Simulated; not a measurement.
# Se4CrNb2Ho3Bi3, r2SCAN: a self-consistent calculation at fixed positions

Program: an electronic-structure code (development build), plane waves with its own PAW datasets. The cell is a stack of two films. It was generated, and needn't be a real material.

## Input

Lengths are in Å, energies in eV and positions fractional. Keys for the starting density, mixing and convergence are left out.

```yaml
crystal:
  lattice:
    - [5.470136, 0.000339, 9.0e-05]
    - [-2.603228, 7.009491, 0.00029]
    - [0.000159, 0.000461, 9.701266]
  atoms:
    - { symbol: Se, position: [0.802195, 0.905629, 0.044562] }
    - { symbol: Se, position: [0.84544, 0.252671, 0.34481] }
    - { symbol: Cr, position: [0.776554, 0.558624, 0.193045] }
    - { symbol: Se, position: [0.373755, 0.381613, 0.149717] }
    - { symbol: Se, position: [0.249405, 0.776286, 0.239792] }
    - { symbol: Nb, position: [0.106021, 0.070835, 0.29555] }
    - { symbol: Nb, position: [0.520997, 0.098422, 0.10244] }
    - { symbol: Ho, position: [0.208611, 0.464452, 0.552596] }
    - { symbol: Ho, position: [0.44114, 0.000398, 0.73749] }
    - { symbol: Ho, position: [0.720618, 0.524368, 0.926847] }
    - { symbol: Bi, position: [0.524741, 0.196498, 0.467385] }
    - { symbol: Bi, position: [0.786483, 0.709751, 0.639454] }
    - { symbol: Bi, position: [0.084609, 0.265258, 0.812224] }
kpoints:
  mp_grid: { grid: [4, 3, 2], shift: [0.0, 0.5, 0.5] }
magnetization:
  spin_polarized: false
scf:
  occupations: { method: fermi_dirac }
  lower_state_search: standard
hamiltonian:
  pseudopotentials: { kind: paw }
  xc: r2scan
basis:
  ecutwfc: 500
```

## Result

- Free energy: -105637.0560 eV per cell, -8125.9274 eV per atom (its zero depends on the PAW datasets)
- Energy extrapolated to zero smearing: -105636.3577 eV per cell
- Valence electrons: 212
- k-points at the start of the run: 12
- Spin: not polarised

Electrons near each atom are the smooth valence density's integral over a sphere (radii in Å: Se 1.40, Cr 1.40, Nb 1.40, Ho 1.40, Bi 1.40). The spheres may overlap, only waves up to 11 Å⁻¹ are summed, and the values aren't ionic charges.

| Atom | Electrons |
|---|---|
| Se 1 | 15.06 |
| Se 2 | 16.04 |
| Cr 3 | 13.37 |
| Se 4 | 15.39 |
| Se 5 | 15.08 |
| Nb 6 | 11.44 |
| Nb 7 | 11.23 |
| Ho 8 | 18.91 |
| Ho 9 | 18.82 |
| Ho 10 | 18.96 |
| Bi 11 | 13.59 |
| Bi 12 | 12.94 |
| Bi 13 | 12.95 |

Long-wave Fourier components of the smooth valence density, as its integral over the cell times exp(-iG·r), in electrons:

| h k l | d, Å | Re | Im |
|---|---|---|---|
| 0 0 1 | 9.701 | 7.28 | -20.0 |
| 0 1 0 | 7.010 | -7.51 | -22.8 |
| 0 1 1 | 5.682 | -4.82 | 13.5 |
| 0 1 -1 | 5.681 | 9.49 | 14.4 |
| 1 0 0 | 5.128 | -11.3 | 8.98 |
| 1 -1 0 | 5.063 | 1.96 | -14.9 |
| 0 0 2 | 4.851 | -18.3 | -19.6 |
| 1 0 1 | 4.534 | -8.98 | 20.4 |
| 1 0 -1 | 4.534 | -5.70 | 31.6 |
| 1 -1 -1 | 4.489 | 30.5 | -18.2 |
| 1 -1 1 | 4.488 | 13.8 | -13.5 |
| 0 1 2 | 3.989 | 5.07 | -0.07 |
| 0 1 -2 | 3.989 | -45.8 | -9.71 |
| 1 1 0 | 3.586 | -26.1 | -1.81 |

This state isn't known to be the ground state.
